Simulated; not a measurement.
# BrCs, r2SCAN: a self-consistent calculation at fixed positions

Program: an electronic-structure code (development build), plane waves with its own PAW datasets. The cell is a known structure type with other elements put in, at an estimated volume. It was generated, and needn't be a real material.

## Input

Lengths are in Å, energies in eV and positions fractional. Keys for the starting density, mixing and convergence are left out.

```yaml
crystal:
  lattice:
    - [0.0, 3.514938, 3.514938]
    - [3.514938, 0.0, 3.514938]
    - [3.514938, 3.514938, 0.0]
  atoms:
    - { symbol: Br, position: [0.0, 0.0, 0.0] }
    - { symbol: Cs, position: [0.5, 0.5, 0.5] }
kpoints:
  mp_grid: { grid: [5, 5, 5], shift: [0.0, 0.0, 0.0] }
magnetization:
  spin_polarized: false
scf:
  occupations: { method: fermi_dirac }
  lower_state_search: "off"
hamiltonian:
  pseudopotentials: { kind: paw }
  xc: r2scan
basis:
  ecutwfc: 500
```

## Result

- Free energy: -8482.7640 eV per cell, -4241.3820 eV per atom (its zero depends on the PAW datasets)
- Energy extrapolated to zero smearing: -8482.7640 eV per cell
- Valence electrons: 16
- k-points at the start of the run: 10
- Spin: not polarised

Electrons near each atom are the smooth valence density's integral over a sphere (radii in Å: Br 1.40, Cs 1.40). The spheres may overlap, only waves up to 11 Å⁻¹ are summed, and the values aren't ionic charges.

| Atom | Electrons |
|---|---|
| Br 1 | 6.13 |
| Cs 2 | 6.70 |

Long-wave Fourier components of the smooth valence density, as its integral over the cell times exp(-iG·r), in electrons:

| h k l | d, Å | Re | Im |
|---|---|---|---|
| 0 0 1 | 4.059 | -0.29 | 0.00 |
| 0 1 0 | 4.059 | -0.29 | 0.00 |
| 1 0 0 | 4.059 | -0.29 | 0.00 |
| 1 1 1 | 4.059 | -0.29 | 0.00 |
| 0 1 1 | 3.515 | 7.75 | 0.00 |
| 1 0 1 | 3.515 | 7.75 | 0.00 |
| 1 1 0 | 3.515 | 7.75 | 0.00 |
| 0 1 -1 | 2.485 | 3.64 | 0.00 |
| 1 0 -1 | 2.485 | 3.64 | 0.00 |
| 1 1 2 | 2.485 | 3.64 | 0.00 |
| 1 2 1 | 2.485 | 3.64 | 0.00 |
| 1 -1 0 | 2.485 | 3.64 | 0.00 |
| 2 1 1 | 2.485 | 3.64 | 0.00 |
| 0 1 2 | 2.120 | 0.07 | 0.00 |

This state isn't known to be the ground state.
